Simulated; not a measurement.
# Pr4P6Ca4Ag2, r2SCAN: a self-consistent calculation at fixed positions

Program: an electronic-structure code (development build), plane waves with its own PAW datasets. The cell is a slab in vacuum. It was generated, and needn't be a real material.

## Input

Lengths are in Å, energies in eV and positions fractional. Keys for the starting density, mixing and convergence are left out.

```yaml
crystal:
  lattice:
    - [24.313422, 0.0, 0.0]
    - [0.172136, -4.450778, 0.0]
    - [0.0, 0.0, 11.190089]
  atoms:
    - { symbol: Pr, position: [0.544881, 0.398927, 0.062016] }
    - { symbol: Pr, position: [0.045998, 0.879841, 0.178682] }
    - { symbol: Pr, position: [0.957749, 0.39347, 0.06386] }
    - { symbol: Pr, position: [0.462352, 0.892826, 0.175503] }
    - { symbol: P, position: [0.750269, 0.402505, 0.059284] }
    - { symbol: P, position: [0.253711, 0.892741, 0.179112] }
    - { symbol: Ca, position: [0.66616, 0.355236, 0.299102] }
    - { symbol: Ca, position: [0.167444, 0.373891, 0.294998] }
    - { symbol: Ca, position: [0.848376, 0.356786, 0.287898] }
    - { symbol: Ca, position: [0.352458, 0.358135, 0.292896] }
    - { symbol: P, position: [0.07595, 0.42233, 0.063393] }
    - { symbol: P, position: [0.582287, 0.858699, 0.17706] }
    - { symbol: P, position: [0.430466, 0.395201, 0.052327] }
    - { symbol: P, position: [0.926512, 0.89789, 0.180787] }
    - { symbol: Ag, position: [0.252165, 0.397675, 0.064513] }
    - { symbol: Ag, position: [0.753457, 0.897295, 0.181582] }
kpoints:
  mp_grid: { grid: [1, 4, 1], shift: [0.5, 0.0, 0.0] }
magnetization:
  spin_polarized: false
scf:
  occupations: { method: fermi_dirac }
  lower_state_search: standard
hamiltonian:
  pseudopotentials: { kind: paw }
  xc: r2scan
basis:
  ecutwfc: 500
```

## Result

- Free energy: -54839.0567 eV per cell, -3427.4410 eV per atom (its zero depends on the PAW datasets)
- Energy extrapolated to zero smearing: -54838.2139 eV per cell
- Valence electrons: 160
- k-points at the start of the run: 3
- Spin: not polarised

Electrons near each atom are the smooth valence density's integral over a sphere (radii in Å: Pr 1.40, P 1.39, Ca 1.40, Ag 1.40). The spheres may overlap, only waves up to 11 Å⁻¹ are summed, and the values aren't ionic charges.

| Atom | Electrons |
|---|---|
| Pr 1 | 10.54 |
| Pr 2 | 10.54 |
| Pr 3 | 10.52 |
| Pr 4 | 10.51 |
| P 5 | 4.08 |
| P 6 | 4.23 |
| Ca 7 | 8.23 |
| Ca 8 | 8.23 |
| Ca 9 | 8.25 |
| Ca 10 | 8.23 |
| P 11 | 4.55 |
| P 12 | 4.53 |
| P 13 | 4.49 |
| P 14 | 4.59 |
| Ag 15 | 17.96 |
| Ag 16 | 18.00 |

Long-wave Fourier components of the smooth valence density, as its integral over the cell times exp(-iG·r), in electrons:

| h k l | d, Å | Re | Im |
|---|---|---|---|
| 1 0 0 | 24.295 | -0.31 | 0.62 |
| 2 0 0 | 12.148 | -8.92 | 1.21 |
| 0 0 1 | 11.190 | 67.2 | -109 |
| 1 0 1 | 10.164 | 6.25 | -6.11 |
| 1 0 -1 | 10.164 | -6.76 | -5.13 |
| 2 0 1 | 8.230 | 8.66 | 11.2 |
| 2 0 -1 | 8.230 | 6.24 | -11.0 |
| 3 0 0 | 8.098 | -1.06 | -0.54 |
| 3 0 1 | 6.561 | -10.1 | 11.1 |
| 3 0 -1 | 6.561 | 8.83 | 9.04 |
| 4 0 0 | 6.074 | 35.2 | 1.00 |
| 0 0 2 | 5.595 | -23.8 | -55.4 |
| 1 0 2 | 5.452 | -0.61 | -16.0 |
| 1 0 -2 | 5.452 | -1.98 | -14.5 |

This state isn't known to be the ground state.
